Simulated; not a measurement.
# Li3N, PBE: a self-consistent calculation at fixed positions

Program: an electronic-structure code (development build), plane waves with its own PAW datasets. The cell matches entry 4311893 of the Crystallography Open Database, at 1.013 times its volume per atom.

## Input

Lengths are in Å, energies in eV and positions fractional. Keys for the starting density, mixing and convergence are left out.

```yaml
crystal:
  lattice:
    - [1.846571, 3.198359, 0.0]
    - [-1.846581, 3.198359, 0.0]
    - [0.0, 0.0, 3.897738]
  atoms:
    - { symbol: Li, position: [0.0, 0.0, 0.5] }
    - { symbol: Li, position: [0.3333, 0.3334, 0.0] }
    - { symbol: Li, position: [0.6666, 0.6667, 0.0] }
    - { symbol: "N", position: [0.0, 0.0, 0.0] }
kpoints:
  mp_grid: { grid: [6, 6, 5], shift: [0.0, 0.0, 0.0] }
magnetization:
  spin_polarized: false
scf:
  occupations: { method: cold, width: 0.0115 }
  lower_state_search: "off"
hamiltonian:
  pseudopotentials: { kind: paw }
  xc: pbe
basis:
  ecutwfc: 420
```

## Result

- Free energy: -999.5744 eV per cell, -249.8936 eV per atom (its zero depends on the PAW datasets)
- Energy extrapolated to zero smearing: -999.5744 eV per cell
- Valence electrons: 14
- k-points at the start of the run: 39
- Spin: not polarised

Electrons near each atom are the smooth valence density's integral over a sphere (radii in Å: Li 1.40, N 1.02). The spheres may overlap, only waves up to 11 Å⁻¹ are summed, and the values aren't ionic charges.

| Atom | Electrons |
|---|---|
| Li 1 | 3.28 |
| Li 2 | 3.22 |
| Li 3 | 3.22 |
| N 4 | 4.74 |

Long-wave Fourier components of the smooth valence density, as its integral over the cell times exp(-iG·r), in electrons:

| h k l | d, Å | Re | Im |
|---|---|---|---|
| 0 0 1 | 3.898 | 6.51 | 0.00 |
| 0 1 0 | 3.198 | 3.80 | 0.00 |
| 1 0 0 | 3.198 | 3.80 | 0.00 |
| 1 1 0 | 3.198 | 3.80 | 0.00 |
| 0 1 1 | 2.473 | -0.56 | 0.00 |
| 0 1 -1 | 2.473 | -0.56 | 0.00 |
| 1 0 1 | 2.473 | -0.56 | 0.00 |
| 1 0 -1 | 2.473 | -0.56 | 0.00 |
| 1 1 1 | 2.473 | -0.56 | 0.00 |
| 1 1 -1 | 2.473 | -0.56 | 0.00 |
| 0 0 2 | 1.949 | 6.28 | 0.00 |
| 1 -1 0 | 1.847 | 5.90 | 0.00 |
| 1 2 0 | 1.847 | 5.90 | 0.00 |
| 2 1 0 | 1.847 | 5.90 | 0.00 |

This state isn't known to be the ground state.
